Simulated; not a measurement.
# KTmS2, PBE: a self-consistent calculation at fixed positions

Program: an electronic-structure code (development build), plane waves with its own PAW datasets. The cell matches entry 2020015 of the Crystallography Open Database, at 1.043 times its volume per atom.

## Input

Lengths are in Å, energies in eV and positions fractional. Keys for the starting density, mixing and convergence are left out.

```yaml
crystal:
  lattice:
    - [2.016427, 3.49255, 0.0]
    - [-2.016427, 3.49255, 0.0]
    - [0.0, -2.328367, 7.384247]
  atoms:
    - { symbol: K, position: [0.0, 0.0, 0.0] }
    - { symbol: Tm, position: [0.5, 0.5, 0.5] }
    - { symbol: S, position: [0.23376, 0.23376, 0.70128] }
    - { symbol: S, position: [0.76624, 0.76624, 0.29872] }
kpoints:
  mp_grid: { grid: [5, 5, 3], shift: [0.5, 0.5, 0.0] }
magnetization:
  spin_polarized: false
scf:
  occupations: { method: fermi_dirac }
  lower_state_search: "off"
hamiltonian:
  pseudopotentials: { kind: paw }
  xc: pbe
basis:
  ecutwfc: 420
```

## Result

- Free energy: -16259.9104 eV per cell, -4064.9776 eV per atom (its zero depends on the PAW datasets)
- Energy extrapolated to zero smearing: -16259.6976 eV per cell
- Valence electrons: 44
- k-points at the start of the run: 24
- Spin: not polarised

Electrons near each atom are the smooth valence density's integral over a sphere (radii in Å: K 1.40, Tm 1.40, S 1.32). The spheres may overlap, only waves up to 11 Å⁻¹ are summed, and the values aren't ionic charges.

| Atom | Electrons |
|---|---|
| K 1 | 7.88 |
| Tm 2 | 20.78 |
| S 3 | 5.33 |
| S 4 | 5.33 |

Long-wave Fourier components of the smooth valence density, as its integral over the cell times exp(-iG·r), in electrons:

| h k l | d, Å | Re | Im |
|---|---|---|---|
| 0 0 1 | 7.384 | -16.5 | 0.00 |
| 0 0 2 | 3.692 | 17.4 | 0.00 |
| 0 1 0 | 3.450 | -10.5 | 0.00 |
| 1 0 0 | 3.450 | -10.5 | 0.00 |
| 1 1 -1 | 3.450 | -10.5 | 0.00 |
| 0 1 -1 | 3.331 | 15.9 | 0.00 |
| 1 0 -1 | 3.331 | 15.9 | 0.00 |
| 1 1 0 | 3.331 | 15.9 | 0.00 |
| 0 1 1 | 2.954 | 25.4 | 0.00 |
| 1 0 1 | 2.954 | 25.4 | 0.00 |
| 1 1 -2 | 2.954 | 25.4 | 0.00 |
| 0 1 -2 | 2.743 | -8.06 | 0.00 |
| 1 0 -2 | 2.743 | -8.06 | 0.00 |
| 1 1 1 | 2.743 | -8.06 | 0.00 |

This state isn't known to be the ground state.
